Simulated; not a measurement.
# VZr, a composed functional: a self-consistent calculation at fixed positions

Program: an electronic-structure code (development build), plane waves with its own PAW datasets. The cell is a known structure type with other elements put in, at an estimated volume. It was generated, and needn't be a real material.

## Input

Lengths are in Å, energies in eV and positions fractional. Keys for the starting density, mixing and convergence are left out.

```yaml
crystal:
  lattice:
    - [3.21389, 0.0, 0.0]
    - [0.0, 3.21389, 0.0]
    - [0.0, 0.0, 3.21389]
  atoms:
    - { symbol: V, position: [0.0, 0.0, 0.0], spin: 2.0 }
    - { symbol: Zr, position: [0.5, 0.5, 0.5] }
kpoints:
  mp_grid: { grid: [6, 6, 6], shift: [0, 0, 0] }
magnetization:
  spin_polarized: true
scf:
  occupations: { method: gaussian, width: 0.0468 }
hamiltonian:
  pseudopotentials: { kind: paw }
  xc:
    exchange: hjs_pbesol
    correlation: pbesol
    exx: { coeff: 0.17, omega: 0.227 }
basis:
  ecutwfc: 420
```

## Result

- Free energy: -7029.9613 eV per cell, -3514.9807 eV per atom (its zero depends on the PAW datasets)
- Energy extrapolated to zero smearing: -7029.9594 eV per cell
- Valence electrons: 25
- k-points at the start of the run: 20
- Spin: collinear
- Total spin moment of the cell: about 2.8 μB

Electrons near each atom are the smooth valence density's integral over a sphere (radii in Å: V 1.40, Zr 1.40). The spheres may overlap, only waves up to 11 Å⁻¹ are summed, and the values aren't ionic charges. The spin moments are the program's own, from other spheres that don't overlap.

| Atom | Electrons | Spin moment, μB |
|---|---|---|
| V 1 | 12.39 | 2.14 |
| Zr 2 | 10.35 | 0.12 |

Long-wave Fourier components of the smooth valence density, as its integral over the cell times exp(-iG·r), in electrons:

| h k l | d, Å | Re | Im |
|---|---|---|---|
| 0 0 1 | 3.214 | 2.36 | 0.00 |
| 0 1 0 | 3.214 | 2.36 | 0.00 |
| 1 0 0 | 3.214 | 2.36 | 0.00 |
| 0 1 1 | 2.273 | 10.5 | 0.00 |
| 0 1 -1 | 2.273 | 10.5 | 0.00 |
| 1 0 1 | 2.273 | 10.5 | 0.00 |
| 1 0 -1 | 2.273 | 10.5 | 0.00 |
| 1 1 0 | 2.273 | 10.5 | 0.00 |
| 1 -1 0 | 2.273 | 10.5 | 0.00 |
| 1 1 1 | 1.855 | 2.48 | 0.00 |
| 1 1 -1 | 1.855 | 2.48 | 0.00 |
| 1 -1 1 | 1.855 | 2.48 | 0.00 |
| 1 -1 -1 | 1.855 | 2.48 | 0.00 |
| 0 0 2 | 1.607 | 6.06 | 0.00 |

This state isn't known to be the ground state.
